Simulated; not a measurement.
# Mg2Pt4, a composed functional: a self-consistent calculation at fixed positions

Program: an electronic-structure code (development build), plane waves with its own PAW datasets. The cell is a known structure type with other elements put in, at an estimated volume. It was generated, and needn't be a real material.

## Input

Lengths are in Å, energies in eV and positions fractional. Keys for the starting density, mixing and convergence are left out.

```yaml
crystal:
  lattice:
    - [5.378983, 0.0, 0.0]
    - [0.0, 5.378983, 0.0]
    - [0.0, 0.0, 3.561581]
  atoms:
    - { symbol: Mg, position: [0.0, 0.0, 0.0] }
    - { symbol: Mg, position: [0.5, 0.5, 0.5] }
    - { symbol: Pt, position: [0.3051, 0.3051, 0.0] }
    - { symbol: Pt, position: [0.1949, 0.8051, 0.5] }
    - { symbol: Pt, position: [0.6949, 0.6949, 0.0] }
    - { symbol: Pt, position: [0.8051, 0.1949, 0.5] }
kpoints:
  mp_grid: { grid: [4, 4, 5], shift: [0.0, 0.0, 0.5] }
magnetization:
  spin_polarized: false
scf:
  occupations: { method: gaussian, width: 0.0339 }
  lower_state_search: "off"
hamiltonian:
  pseudopotentials: { kind: paw }
  xc: { exchange: b88, correlation: vwn5 }
basis:
  ecutwfc: 420
```

## Result

- Free energy: -54495.5075 eV per cell, -9082.5846 eV per atom (its zero depends on the PAW datasets)
- Energy extrapolated to zero smearing: -54495.5057 eV per cell
- Valence electrons: 92
- k-points at the start of the run: 18
- Spin: not polarised

Electrons near each atom are the smooth valence density's integral over a sphere (radii in Å: Mg 1.40, Pt 1.40). The spheres may overlap, only waves up to 11 Å⁻¹ are summed, and the values aren't ionic charges.

| Atom | Electrons |
|---|---|
| Mg 1 | 10.58 |
| Mg 2 | 10.58 |
| Pt 3 | 17.03 |
| Pt 4 | 17.03 |
| Pt 5 | 17.03 |
| Pt 6 | 17.03 |

Long-wave Fourier components of the smooth valence density, as its integral over the cell times exp(-iG·r), in electrons:

| h k l | d, Å | Re | Im |
|---|---|---|---|
| 1 1 0 | 3.804 | 21.8 | 0.00 |
| 1 -1 0 | 3.804 | 21.8 | 0.00 |
| 0 1 1 | 2.970 | -0.49 | 0.00 |
| 0 1 -1 | 2.970 | -0.49 | 0.00 |
| 1 0 1 | 2.970 | -0.49 | 0.00 |
| 1 0 -1 | 2.970 | -0.49 | 0.00 |
| 0 2 0 | 2.689 | -16.5 | 0.00 |
| 2 0 0 | 2.689 | -16.5 | 0.00 |
| 1 1 1 | 2.600 | -33.3 | 0.00 |
| 1 1 -1 | 2.600 | -33.3 | 0.00 |
| 1 -1 1 | 2.600 | 33.3 | 0.00 |
| 1 -1 -1 | 2.600 | 33.3 | 0.00 |
| 1 2 0 | 2.406 | 20.6 | 0.00 |
| 1 -2 0 | 2.406 | -20.6 | 0.00 |

This state isn't known to be the ground state.
